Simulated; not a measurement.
# Gd3Pd3Cd3, PBE: a self-consistent calculation at fixed positions

Program: an electronic-structure code (development build), plane waves with its own PAW datasets. The cell matches entry 1535517 of the Crystallography Open Database, at 0.996 times its volume per atom.

## Input

Lengths are in Å, energies in eV and positions fractional. Keys for the starting density, mixing and convergence are left out.

```yaml
crystal:
  lattice:
    - [7.57163357, 0.0, 0.0]
    - [-3.78581678, 6.55722241, 0.0]
    - [0.0, 0.0, 3.91244342]
  atoms:
    - { symbol: Gd, position: [0.59347, 0.0, 0.0] }
    - { symbol: Gd, position: [0.40653, 0.40653, 0.0] }
    - { symbol: Gd, position: [0.0, 0.59347, 0.0] }
    - { symbol: Pd, position: [0.0, 0.0, 0.0] }
    - { symbol: Pd, position: [0.6667, 0.3333, 0.5] }
    - { symbol: Pd, position: [0.3333, 0.6667, 0.5] }
    - { symbol: Cd, position: [0.25365, 0.0, 0.5] }
    - { symbol: Cd, position: [0.74635, 0.74635, 0.5] }
    - { symbol: Cd, position: [0.0, 0.25365, 0.5] }
kpoints:
  mp_grid: { grid: [3, 3, 5], shift: [0.0, 0.0, 0.0] }
magnetization:
  spin_polarized: true
scf:
  occupations: { method: fermi_dirac }
hamiltonian:
  pseudopotentials: { kind: paw }
  xc: pbe
basis:
  ecutwfc: 420
```

## Result

- Free energy: -73684.7182 eV per cell, -8187.1909 eV per atom (its zero depends on the PAW datasets)
- Energy extrapolated to zero smearing: -73684.5639 eV per cell
- Valence electrons: 168
- k-points at the start of the run: 23 (the crystal's symmetry wasn't imposed)
- Spin: collinear
- Total spin moment of the cell: about 7.2 μB

Electrons near each atom are the smooth valence density's integral over a sphere (radii in Å: Gd 1.40, Pd 1.40, Cd 1.40). The spheres may overlap, only waves up to 11 Å⁻¹ are summed, and the values aren't ionic charges. The spin moments are the program's own, from other spheres that don't overlap.

| Atom | Electrons | Spin moment, μB |
|---|---|---|
| Gd 1 | 15.71 | -6.94 |
| Gd 2 | 15.71 | 6.96 |
| Gd 3 | 15.71 | 6.96 |
| Pd 4 | 17.39 | 0.01 |
| Pd 5 | 17.35 | 0.00 |
| Pd 6 | 17.35 | 0.00 |
| Cd 7 | 18.89 | 0.01 |
| Cd 8 | 18.89 | 0.00 |
| Cd 9 | 18.89 | 0.00 |

Long-wave Fourier components of the smooth valence density, as its integral over the cell times exp(-iG·r), in electrons:

| h k l | d, Å | Re | Im |
|---|---|---|---|
| 1 0 0 | 6.557 | 6.97 | 0.00 |
| 1 -1 0 | 6.557 | 6.95 | 0.00 |
| 0 1 0 | 6.557 | 6.97 | 0.00 |
| 0 0 1 | 3.912 | -22.9 | 0.00 |
| 2 -1 0 | 3.786 | 8.94 | 6.41 |
| 1 1 0 | 3.786 | 8.94 | -6.42 |
| 1 -2 0 | 3.786 | 8.94 | -6.42 |
| 1 0 1 | 3.360 | 4.05 | 0.00 |
| 1 0 -1 | 3.360 | 4.05 | 0.00 |
| 1 -1 1 | 3.360 | 4.07 | 0.00 |
| 1 -1 -1 | 3.360 | 4.07 | 0.00 |
| 0 1 1 | 3.360 | 4.06 | 0.00 |
| 0 1 -1 | 3.360 | 4.06 | 0.00 |
| 2 0 0 | 3.279 | 5.58 | 0.00 |

This state isn't known to be the ground state.
